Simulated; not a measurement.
# NiO, a composed functional: a self-consistent calculation at fixed positions

Program: an electronic-structure code (development build), plane waves with its own PAW datasets. The cell is a known structure type with other elements put in, then strained and with its atoms displaced. It was generated, and needn't be a real material.

## Input

Lengths are in Å, energies in eV and positions fractional. Keys for the starting density, mixing and convergence are left out.

```yaml
crystal:
  lattice:
    - [-0.001733, 1.948816, 1.946079]
    - [1.95582, -0.017479, 1.961825]
    - [1.950397, 1.959139, -0.012056]
  atoms:
    - { symbol: Ni, position: [0.093765, 0.951366, 0.937529] }
    - { symbol: O, position: [0.407473, 0.472776, 0.564373] }
kpoints:
  mp_grid: { grid: [8, 8, 8], shift: [0.0, 0.0, 0.5] }
magnetization:
  spin_polarized: false
scf:
  occupations: { method: fermi_dirac }
  lower_state_search: "off"
hamiltonian:
  pseudopotentials: { kind: paw }
  xc: { exchange: r2scan, correlation: pbe }
basis:
  ecutwfc: 500
```

## Result

- Free energy: -6410.7055 eV per cell, -3205.3528 eV per atom (its zero depends on the PAW datasets)
- Energy extrapolated to zero smearing: -6410.6714 eV per cell
- Valence electrons: 24
- k-points at the start of the run: 256
- Spin: not polarised

Electrons near each atom are the smooth valence density's integral over a sphere (radii in Å: Ni 1.38, O 0.95). The spheres may overlap, only waves up to 11 Å⁻¹ are summed, and the values aren't ionic charges.

| Atom | Electrons |
|---|---|
| Ni 1 | 19.43 |
| O 2 | 6.02 |

Long-wave Fourier components of the smooth valence density, as its integral over the cell times exp(-iG·r), in electrons:

| h k l | d, Å | Re | Im |
|---|---|---|---|
| 0 1 0 | 2.277 | 7.59 | 2.90 |
| 0 0 1 | 2.268 | 7.45 | 5.86 |
| 1 0 0 | 2.252 | 6.61 | -8.35 |
| 1 1 1 | 2.250 | 8.17 | 0.04 |
| 1 0 1 | 1.963 | 13.1 | -1.51 |
| 1 1 0 | 1.960 | 12.1 | -0.91 |
| 0 1 1 | 1.954 | 10.8 | 6.00 |
| 0 1 -1 | 1.397 | 8.48 | 0.22 |
| 1 -1 0 | 1.387 | 5.81 | -4.93 |
| 1 2 1 | 1.385 | 7.92 | 3.66 |
| 1 0 -1 | 1.383 | 4.73 | -4.64 |
| 1 1 2 | 1.382 | 7.73 | 3.32 |
| 2 1 1 | 1.377 | 7.10 | -2.06 |
| 1 -1 1 | 1.189 | 3.91 | -2.67 |

This state isn't known to be the ground state.
